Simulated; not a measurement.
# As2CaZn2, a composed functional: a self-consistent calculation at fixed positions

Program: an electronic-structure code (development build), plane waves with its own PAW datasets. The cell is strained, with displaced atoms. It was generated, and needn't be a real material.

## Input

Lengths are in Å, energies in eV and positions fractional. Keys for the starting density, mixing and convergence are left out.

```yaml
crystal:
  lattice:
    - [4.182079, 0.013297, -0.018218]
    - [-2.079524, 3.691974, -0.089816]
    - [-0.030684, -0.192394, 6.871385]
  atoms:
    - { symbol: As, position: [0.321969, 0.646643, 0.251685] }
    - { symbol: As, position: [0.673291, 0.341227, 0.739019] }
    - { symbol: Ca, position: [0.004004, 0.004286, 0.99453] }
    - { symbol: Zn, position: [0.312028, 0.640819, 0.632465] }
    - { symbol: Zn, position: [0.671351, 0.346529, 0.380743] }
kpoints:
  mp_grid: { grid: [5, 5, 3], shift: [0.0, 0.0, 0.0] }
magnetization:
  spin_polarized: false
scf:
  occupations: { method: fermi_dirac }
  lower_state_search: "off"
hamiltonian:
  pseudopotentials: { kind: paw }
  xc:
    exchange: { pbe: { weight: 1.0, kappa: 0.67, mu: 0.1338 } }
    correlation: lyp
basis:
  ecutwfc: 420
```

## Result

- Free energy: -17978.8353 eV per cell, -3595.7671 eV per atom (its zero depends on the PAW datasets)
- Energy extrapolated to zero smearing: -17978.8303 eV per cell
- Valence electrons: 64
- k-points at the start of the run: 38
- Spin: not polarised

Electrons near each atom are the smooth valence density's integral over a sphere (radii in Å: As 1.40, Ca 1.40, Zn 1.40). The spheres may overlap, only waves up to 11 Å⁻¹ are summed, and the values aren't ionic charges.

| Atom | Electrons |
|---|---|
| As 1 | 14.23 |
| As 2 | 14.30 |
| Ca 3 | 8.46 |
| Zn 4 | 11.31 |
| Zn 5 | 11.31 |

Long-wave Fourier components of the smooth valence density, as its integral over the cell times exp(-iG·r), in electrons:

| h k l | d, Å | Re | Im |
|---|---|---|---|
| 0 0 1 | 6.864 | -7.98 | 0.88 |
| 0 1 0 | 3.694 | -17.8 | -1.13 |
| 1 0 0 | 3.649 | -11.7 | -0.73 |
| 1 -1 0 | 3.630 | -12.8 | 0.16 |
| 0 0 2 | 3.432 | -15.9 | -0.82 |
| 0 1 -1 | 3.330 | 6.40 | 0.91 |
| 1 0 -1 | 3.269 | 19.4 | -1.20 |
| 1 -1 1 | 3.235 | 19.7 | 0.48 |
| 1 -1 -1 | 3.183 | 4.35 | 1.67 |
| 0 1 1 | 3.181 | 20.9 | 1.23 |
| 1 0 1 | 3.177 | 3.87 | -0.59 |
| 0 1 -2 | 2.586 | 4.32 | -2.21 |
| 1 0 -2 | 2.544 | 25.3 | 1.11 |
| 1 -1 2 | 2.518 | 25.4 | -0.35 |

This state isn't known to be the ground state.
